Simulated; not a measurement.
# Er3NIn, r2SCAN with spin-orbit coupling: a self-consistent calculation at fixed positions

Program: an electronic-structure code (development build), plane waves with its own PAW datasets. The cell is a known structure type with other elements put in, at an estimated volume. It was generated, and needn't be a real material.

## Input

Lengths are in Å, energies in eV and positions fractional. Keys for the starting density, mixing and convergence are left out.

```yaml
crystal:
  lattice:
    - [4.8066, 0.0, 0.0]
    - [0.0, 4.8066, 0.0]
    - [0.0, 0.0, 4.8066]
  atoms:
    - { symbol: Er, position: [0.5, 0.5, 0.0], spin: 3, spin_axis: [0.0, 0.0, 1.0] }
    - { symbol: Er, position: [0.0, 0.5, 0.5], spin: -3, spin_axis: [0.0, 0.0, 1.0] }
    - { symbol: Er, position: [0.5, 0.0, 0.5], spin: 3, spin_axis: [0.0, 0.0, 1.0] }
    - { symbol: "N", position: [0.5, 0.5, 0.5] }
    - { symbol: In, position: [0.0, 0.0, 0.0] }
kpoints:
  mp_grid: { grid: [4, 4, 4], shift: [0.5, 0.5, 0.5] }
magnetization:
  noncollinear: true
  spin_orbit: true
scf:
  occupations: { method: gaussian, width: 0.0375 }
hamiltonian:
  pseudopotentials: { kind: paw_fr }
  xc: r2scan
basis:
  ecutwfc: 500
```

## Result

- Free energy: -42225.0513 eV per cell, -8445.0103 eV per atom (its zero depends on the PAW datasets)
- Energy extrapolated to zero smearing: -42225.0466 eV per cell
- Valence electrons: 84
- k-points at the start of the run: 8
- Spin: spinor wavefunctions
- Total spin moment of the cell: about (0.0, 0.0, 2.9) μB

Electrons near each atom are the smooth valence density's integral over a sphere (radii in Å: Er 1.40, N 1.02, In 1.40). The spheres may overlap, only waves up to 11 Å⁻¹ are summed, and the values aren't ionic charges. The spin moments are the program's own, under a smooth weight round each atom that overlaps its neighbours', so an atom can show some of a neighbour's spin and they needn't add up to the total.

| Atom | Electrons | Spin moment (x, y, z), μB |
|---|---|---|
| Er 1 | 19.91 | 0.00, 0.00, 2.68 |
| Er 2 | 19.90 | 0.00, 0.00, -2.69 |
| Er 3 | 19.87 | 0.00, 0.00, 2.80 |
| N 4 | 4.89 | 0.00, 0.00, 0.02 |
| In 5 | 11.56 | 0.00, 0.00, -0.01 |

Long-wave Fourier components of the smooth valence density, as its integral over the cell times exp(-iG·r), in electrons:

| h k l | d, Å | Re | Im |
|---|---|---|---|
| 0 0 1 | 4.807 | -12.1 | 0.00 |
| 0 1 0 | 4.807 | -12.2 | 0.00 |
| 1 0 0 | 4.807 | -12.1 | 0.00 |
| 0 1 1 | 3.399 | -3.23 | 0.00 |
| 0 1 -1 | 3.399 | -3.23 | 0.00 |
| 1 0 1 | 3.399 | -3.28 | 0.00 |
| 1 0 -1 | 3.399 | -3.28 | 0.00 |
| 1 1 0 | 3.399 | -3.21 | 0.00 |
| 1 -1 0 | 3.399 | -3.21 | 0.00 |
| 1 1 1 | 2.775 | 44.6 | 0.00 |
| 1 1 -1 | 2.775 | 44.6 | 0.00 |
| 1 -1 1 | 2.775 | 44.6 | 0.00 |
| 1 -1 -1 | 2.775 | 44.6 | 0.00 |
| 0 0 2 | 2.403 | 45.4 | 0.00 |

This state isn't known to be the ground state. An open f shell has many self-consistent states, and a run often ends in a higher one.
